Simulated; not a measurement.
# CaO3Si, PBE: a self-consistent calculation at fixed positions

Program: an electronic-structure code (development build), plane waves with its own PAW datasets. The cell is strained, with displaced atoms. It was generated, and needn't be a real material.

## Input

Lengths are in Å, energies in eV and positions fractional. Keys for the starting density, mixing and convergence are left out.

```yaml
crystal:
  lattice:
    - [3.63233, -0.004231, -0.00439]
    - [-0.004231, 3.653858, 0.005059]
    - [-0.00439, 0.005059, 3.540424]
  atoms:
    - { symbol: Ca, position: [0.518106, 0.464989, 0.504573] }
    - { symbol: O, position: [0.486313, 0.985648, 0.010437] }
    - { symbol: O, position: [0.994233, 0.473987, 0.985207] }
    - { symbol: O, position: [0.9965, 0.994686, 0.497972] }
    - { symbol: Si, position: [0.98291, 0.987884, 0.016759] }
kpoints:
  mp_grid: { grid: [5, 5, 5], shift: [0.0, 0.0, 0.5] }
magnetization:
  spin_polarized: false
scf:
  occupations: { method: fermi_dirac }
  lower_state_search: "off"
hamiltonian:
  pseudopotentials: { kind: paw }
  xc: pbe
basis:
  ecutwfc: 420
```

## Result

- Free energy: -4161.2789 eV per cell, -832.2558 eV per atom (its zero depends on the PAW datasets)
- Energy extrapolated to zero smearing: -4161.2789 eV per cell
- Valence electrons: 32
- k-points at the start of the run: 63
- Spin: not polarised

Electrons near each atom are the smooth valence density's integral over a sphere (radii in Å: Ca 1.40, O 0.95, Si 1.40). The spheres may overlap, only waves up to 11 Å⁻¹ are summed, and the values aren't ionic charges.

| Atom | Electrons |
|---|---|
| Ca 1 | 8.60 |
| O 2 | 5.88 |
| O 3 | 5.87 |
| O 4 | 5.92 |
| Si 5 | 6.08 |

Long-wave Fourier components of the smooth valence density, as the integral over the cell of the density times exp(-iG·r), in electrons:

| h k l | d, Å | Re | Im |
|---|---|---|---|
| 0 1 0 | 3.654 | 0.11 | -1.54 |
| 1 0 0 | 3.632 | -0.05 | 0.77 |
| 0 0 1 | 3.540 | -0.15 | 0.10 |
| 1 -1 0 | 2.579 | 1.09 | -1.09 |
| 1 1 0 | 2.573 | 1.42 | -0.69 |
| 0 1 1 | 2.546 | 1.31 | -0.24 |
| 0 1 -1 | 2.539 | 1.06 | 1.55 |
| 1 0 -1 | 2.538 | 1.26 | -1.15 |
| 1 0 1 | 2.532 | 1.17 | -0.41 |
| 1 -1 -1 | 2.088 | -13.2 | 1.79 |
| 1 1 1 | 2.082 | -13.2 | -1.83 |
| 1 1 -1 | 2.081 | -13.3 | -1.72 |
| 1 -1 1 | 2.081 | -13.2 | 1.66 |
| 0 2 0 | 1.827 | 10.6 | 2.81 |

This state isn't known to be the ground state.
